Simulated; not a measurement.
# Bi4Th2, r2SCAN: a self-consistent calculation at fixed positions

Program: an electronic-structure code (development build), plane waves with its own PAW datasets. The cell is disordered. It was generated, and needn't be a real material.

## Input

Lengths are in Å, energies in eV and positions fractional. Keys for the starting density, mixing and convergence are left out.

```yaml
crystal:
  lattice:
    - [5.703538, 0.862701, 0.384486]
    - [-0.86237, 6.013242, 0.890682]
    - [0.740382, 1.7761, 6.176547]
  atoms:
    - { symbol: Bi, position: [0.346275, 0.796255, 0.703495] }
    - { symbol: Bi, position: [0.937541, 0.652691, 0.12913] }
    - { symbol: Bi, position: [0.986642, 0.391813, 0.826844] }
    - { symbol: Bi, position: [0.957399, 0.886765, 0.44928] }
    - { symbol: Th, position: [0.386857, 0.386891, 0.38449] }
    - { symbol: Th, position: [0.499419, 0.029332, 0.041873] }
kpoints:
  mp_grid: { grid: [3, 3, 3], shift: [0.5, 0.5, 0.0] }
magnetization:
  spin_polarized: false
scf:
  occupations: { method: fermi_dirac }
  lower_state_search: "off"
hamiltonian:
  pseudopotentials: { kind: paw }
  xc: r2scan
basis:
  ecutwfc: 500
```

## Result

- Free energy: -76132.1943 eV per cell, -12688.6990 eV per atom (its zero depends on the PAW datasets)
- Energy extrapolated to zero smearing: -76132.1013 eV per cell
- Valence electrons: 84
- k-points at the start of the run: 14
- Spin: not polarised

Electrons near each atom are the smooth valence density's integral over a sphere (radii in Å: Bi 1.40, Th 1.40). The spheres may overlap, only waves up to 11 Å⁻¹ are summed, and the values aren't ionic charges.

| Atom | Electrons |
|---|---|
| Bi 1 | 12.92 |
| Bi 2 | 13.01 |
| Bi 3 | 12.98 |
| Bi 4 | 12.89 |
| Th 5 | 8.46 |
| Th 6 | 8.46 |

Long-wave Fourier components of the smooth valence density, as the integral over the cell of the density times exp(-iG·r), in electrons:

| h k l | d, Å | Re | Im |
|---|---|---|---|
| 0 0 1 | 5.795 | 0.82 | 2.06 |
| 0 1 0 | 5.634 | -1.87 | 15.1 |
| 1 0 0 | 5.627 | 13.7 | -6.59 |
| 0 1 1 | 5.202 | -5.11 | -5.79 |
| 1 0 1 | 4.597 | 9.92 | 4.93 |
| 1 -1 0 | 4.141 | -11.3 | -6.68 |
| 1 1 1 | 4.108 | 1.83 | -3.75 |
| 1 1 0 | 3.839 | -8.64 | 5.39 |
| 1 0 -1 | 3.642 | -6.67 | 7.36 |
| 1 -1 -1 | 3.585 | -3.53 | 16.8 |
| 0 1 -1 | 3.418 | -8.61 | -3.14 |
| 1 -1 1 | 3.188 | -30.5 | -18.1 |
| 0 1 2 | 3.132 | 24.5 | -3.71 |
| 0 2 1 | 3.055 | -9.52 | -19.1 |

This state isn't known to be the ground state.
